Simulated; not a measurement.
# Rh5B4La2, r2SCAN: a self-consistent calculation at fixed positions

Program: an electronic-structure code (development build), plane waves with its own PAW datasets. The cell matches entry 1511759 of the Crystallography Open Database, at 0.980 times its volume per atom.

## Input

Lengths are in Å, energies in eV and positions fractional. Keys for the starting density, mixing and convergence are left out.

```yaml
crystal:
  lattice:
    - [-5.478299, 0.0, 0.0]
    - [2.73915, 0.0, 5.633758]
    - [2.73915, 4.948846, 0.0]
  atoms:
    - { symbol: Rh, position: [0.25, 0.5, 0.5] }
    - { symbol: Rh, position: [0.75, 0.5, 0.5] }
    - { symbol: B, position: [0.4678, 0.259, 0.6766] }
    - { symbol: B, position: [0.7912, 0.259, 0.3234] }
    - { symbol: B, position: [0.5322, 0.741, 0.3234] }
    - { symbol: B, position: [0.2088, 0.741, 0.6766] }
    - { symbol: La, position: [0.14275, 0.2855, 0.0] }
    - { symbol: La, position: [0.85725, 0.7145, 0.0] }
    - { symbol: Rh, position: [0.0, 0.0, 0.5] }
    - { symbol: Rh, position: [0.5, 0.0, 0.5] }
    - { symbol: Rh, position: [0.5, 0.0, 0.0] }
kpoints:
  mp_grid: { grid: [4, 3, 4], shift: [0.0, 0.5, 0.0] }
magnetization:
  spin_polarized: false
scf:
  occupations: { method: methfessel_paxton, width: 0.2429 }
  lower_state_search: "off"
hamiltonian:
  pseudopotentials: { kind: paw }
  xc: r2scan
basis:
  ecutwfc: 500
```

## Result

- Free energy: -45240.2203 eV per cell, -4112.7473 eV per atom (its zero depends on the PAW datasets)
- Energy extrapolated to zero smearing: -45240.2172 eV per cell
- Valence electrons: 119
- k-points at the start of the run: 17
- Spin: not polarised

Electrons near each atom are the smooth valence density's integral over a sphere (radii in Å: Rh 1.40, B 1.15, La 1.40). The spheres may overlap, only waves up to 11 Å⁻¹ are summed, and the values aren't ionic charges.

| Atom | Electrons |
|---|---|
| Rh 1 | 16.87 |
| Rh 2 | 16.87 |
| B 3 | 3.08 |
| B 4 | 3.08 |
| B 5 | 3.08 |
| B 6 | 3.08 |
| La 7 | 8.29 |
| La 8 | 8.29 |
| Rh 9 | 16.69 |
| Rh 10 | 16.69 |
| Rh 11 | 16.67 |

Long-wave Fourier components of the smooth valence density, as its integral over the cell times exp(-iG·r), in electrons:

| h k l | d, Å | Re | Im |
|---|---|---|---|
| 0 1 0 | 5.634 | 10.8 | 0.00 |
| 0 0 1 | 4.949 | -32.1 | 0.00 |
| 1 -1 -1 | 4.411 | -8.41 | 0.00 |
| 1 0 -1 | 4.411 | -8.41 | 0.00 |
| 1 0 0 | 4.411 | -8.41 | 0.00 |
| 1 -1 0 | 4.411 | -8.41 | 0.00 |
| 0 1 1 | 3.718 | 10.3 | 0.00 |
| 0 1 -1 | 3.718 | 10.3 | 0.00 |
| 1 1 0 | 2.956 | -15.3 | 0.00 |
| 1 1 -1 | 2.956 | -15.3 | 0.00 |
| 1 -2 -1 | 2.956 | -15.3 | 0.00 |
| 1 -2 0 | 2.956 | -15.3 | 0.00 |
| 0 2 0 | 2.817 | 39.2 | 0.00 |
| 1 0 -2 | 2.741 | -2.73 | 0.00 |

This state isn't known to be the ground state.
